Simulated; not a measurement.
# Hg2Lu2Cs2Se6, PBE: a self-consistent calculation at fixed positions

Program: an electronic-structure code (development build), plane waves with its own PAW datasets. The cell is a known structure type with other elements put in, then strained and with its atoms displaced. It was generated, and needn't be a real material.

## Input

Lengths are in Å, energies in eV and positions fractional. Keys for the starting density, mixing and convergence are left out.

```yaml
crystal:
  lattice:
    - [4.305466, -0.028082, -0.038569]
    - [2.203368, -7.640798, -0.082481]
    - [0.099835, -0.090725, -11.018799]
  atoms:
    - { symbol: Hg, position: [0.466782, 0.090125, 0.772315] }
    - { symbol: Hg, position: [0.554958, 0.905537, 0.238999] }
    - { symbol: Lu, position: [0.987657, 0.992616, 0.027255] }
    - { symbol: Lu, position: [0.954439, 0.022985, 0.482345] }
    - { symbol: Cs, position: [0.718675, 0.522697, 0.766694] }
    - { symbol: Cs, position: [0.249145, 0.469461, 0.241762] }
    - { symbol: Se, position: [0.347268, 0.271116, 0.958667] }
    - { symbol: Se, position: [0.593298, 0.768991, 0.443406] }
    - { symbol: Se, position: [0.638991, 0.73417, 0.067348] }
    - { symbol: Se, position: [0.396508, 0.238331, 0.536101] }
    - { symbol: Se, position: [0.053075, 0.905034, 0.775528] }
    - { symbol: Se, position: [0.925089, 0.15181, 0.238226] }
kpoints:
  mp_grid: { grid: [4, 3, 2], shift: [0.5, 0.5, 0.0] }
magnetization:
  spin_polarized: false
scf:
  occupations: { method: fermi_dirac }
  lower_state_search: "off"
hamiltonian:
  pseudopotentials: { kind: paw }
  xc: pbe
basis:
  ecutwfc: 420
```

## Result

- Free energy: -101260.1562 eV per cell, -8438.3463 eV per atom (its zero depends on the PAW datasets)
- Energy extrapolated to zero smearing: -101260.1561 eV per cell
- Valence electrons: 204
- k-points at the start of the run: 12
- Spin: not polarised

Electrons near each atom are the smooth valence density's integral over a sphere (radii in Å: Hg 1.40, Lu 1.40, Cs 1.40, Se 1.40). The spheres may overlap, only waves up to 11 Å⁻¹ are summed, and the values aren't ionic charges.

| Atom | Electrons |
|---|---|
| Hg 1 | 18.72 |
| Hg 2 | 18.83 |
| Lu 3 | 22.78 |
| Lu 4 | 22.77 |
| Cs 5 | 6.70 |
| Cs 6 | 6.72 |
| Se 7 | 15.07 |
| Se 8 | 15.10 |
| Se 9 | 15.23 |
| Se 10 | 15.09 |
| Se 11 | 15.13 |
| Se 12 | 15.14 |

Long-wave Fourier components of the smooth valence density, as its integral over the cell times exp(-iG·r), in electrons:

| h k l | d, Å | Re | Im |
|---|---|---|---|
| 0 0 1 | 11.016 | 8.15 | -11.4 |
| 0 1 0 | 7.625 | 82.7 | -6.10 |
| 0 1 1 | 6.319 | 13.7 | 0.99 |
| 0 1 -1 | 6.223 | -16.1 | 6.71 |
| 0 0 2 | 5.508 | 13.9 | 2.41 |
| 0 1 2 | 4.500 | 7.25 | -1.37 |
| 0 1 -2 | 4.431 | 2.58 | -5.33 |
| 1 1 0 | 4.157 | -2.13 | 3.62 |
| 1 0 0 | 4.129 | -4.55 | 9.31 |
| 1 1 1 | 3.917 | -21.1 | -0.87 |
| 1 0 1 | 3.882 | 26.1 | -7.64 |
| 1 1 -1 | 3.862 | 18.1 | 0.41 |
| 1 0 -1 | 3.850 | -15.0 | -1.01 |
| 0 2 0 | 3.813 | 9.35 | -1.25 |

This state isn't known to be the ground state.
